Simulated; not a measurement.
# O12Ba4Mn4, PBE: a self-consistent calculation at fixed positions

Program: an electronic-structure code (development build), plane waves with its own PAW datasets. The cell matches entry 4002228 of the Crystallography Open Database, at 1.042 times its volume per atom.

## Input

Lengths are in Å, energies in eV and positions fractional. Keys for the starting density, mixing and convergence are left out.

```yaml
crystal:
  lattice:
    - [2.88930984, 5.00443612, 0.0]
    - [-2.88930984, 5.00443612, 4.88198101]
    - [5.77861967, 0.0, 4.88198101]
  atoms:
    - { symbol: O, position: [0.09925, 0.19975, 0.05025] }
    - { symbol: O, position: [0.59925, 0.69975, 0.55025] }
    - { symbol: O, position: [0.125, 0.0245, 0.7255] }
    - { symbol: O, position: [0.625, 0.5245, 0.2255] }
    - { symbol: O, position: [0.15075, 0.69975, 0.55025] }
    - { symbol: O, position: [0.65075, 0.19975, 0.05025] }
    - { symbol: O, position: [0.40075, 0.30025, 0.44975] }
    - { symbol: O, position: [0.90075, 0.80025, 0.94975] }
    - { symbol: O, position: [0.375, 0.4755, 0.7745] }
    - { symbol: O, position: [0.875, 0.9755, 0.2745] }
    - { symbol: O, position: [0.34925, 0.80025, 0.94975] }
    - { symbol: O, position: [0.84925, 0.30025, 0.44975] }
    - { symbol: Ba, position: [0.125, 0.5417, 0.2083] }
    - { symbol: Ba, position: [0.625, 0.0417, 0.7083] }
    - { symbol: Ba, position: [0.37495, 0.95835, 0.29165] }
    - { symbol: Ba, position: [0.87495, 0.45835, 0.79165] }
    - { symbol: Mn, position: [0.0, 0.0, 0.0], spin: 4.5 }
    - { symbol: Mn, position: [0.5, 0.5, 0.5], spin: 4.5 }
    - { symbol: Mn, position: [0.25, 0.75, 0.75], spin: -4.5 }
    - { symbol: Mn, position: [0.75, 0.25, 0.25], spin: -4.5 }
kpoints:
  mp_grid: { grid: [4, 3, 3], shift: [0.5, 0.0, 0.0] }
magnetization:
  spin_polarized: true
scf:
  occupations: { method: fermi_dirac }
hamiltonian:
  pseudopotentials: { kind: paw }
  xc: pbe
basis:
  ecutwfc: 420
```

## Result

- Free energy: -46219.3944 eV per cell, -2310.9697 eV per atom (its zero depends on the PAW datasets)
- Energy extrapolated to zero smearing: -46219.3942 eV per cell
- Valence electrons: 172
- k-points at the start of the run: 18
- Spin: collinear
- Total spin moment of the cell: about 0.0 μB

Electrons near each atom are the smooth valence density's integral over a sphere (radii in Å: O 0.95, Ba 1.40, Mn 1.40). The spheres may overlap, only waves up to 11 Å⁻¹ are summed, and the values aren't ionic charges. The spin moments are the program's own, from other spheres that don't overlap.

| Atom | Electrons | Spin moment, μB |
|---|---|---|
| O 1 | 5.65 | 0.00 |
| O 2 | 5.65 | 0.00 |
| O 3 | 5.65 | 0.00 |
| O 4 | 5.65 | 0.00 |
| O 5 | 5.65 | 0.00 |
| O 6 | 5.65 | 0.00 |
| O 7 | 5.65 | 0.00 |
| O 8 | 5.65 | 0.00 |
| O 9 | 5.65 | 0.00 |
| O 10 | 5.65 | 0.00 |
| O 11 | 5.65 | 0.00 |
| O 12 | 5.65 | 0.00 |
| Ba 13 | 7.34 | 0.00 |
| Ba 14 | 7.34 | 0.00 |
| Ba 15 | 7.34 | 0.00 |
| Ba 16 | 7.34 | 0.00 |
| Mn 17 | 15.83 | 2.26 |
| Mn 18 | 15.83 | 2.26 |
| Mn 19 | 15.83 | -2.26 |
| Mn 20 | 15.83 | -2.26 |

Long-wave Fourier components of the smooth valence density, as its integral over the cell times exp(-iG·r), in electrons:

| h k l | d, Å | Re | Im |
|---|---|---|---|
| 1 1 0 | 5.004 | 57.3 | 0.00 |
| 1 0 1 | 5.004 | 57.3 | 0.00 |
| 0 1 -1 | 5.004 | 57.3 | 0.00 |
| 1 2 1 | 3.495 | -2.22 | 0.00 |
| 1 0 -1 | 3.495 | 2.22 | 0.00 |
| 1 -1 0 | 3.495 | -2.21 | 0.00 |
| 0 2 0 | 3.495 | 2.21 | 0.00 |
| 1 1 2 | 3.495 | 2.21 | 0.00 |
| 0 0 2 | 3.495 | -2.21 | 0.00 |
| 2 1 1 | 2.889 | 36.9 | 0.00 |
| 1 2 -1 | 2.889 | 36.9 | 0.00 |
| 1 -1 2 | 2.889 | 36.9 | 0.01 |
| 2 2 0 | 2.502 | 9.40 | 0.00 |
| 2 0 2 | 2.502 | 9.40 | 0.00 |

This state isn't known to be the ground state.
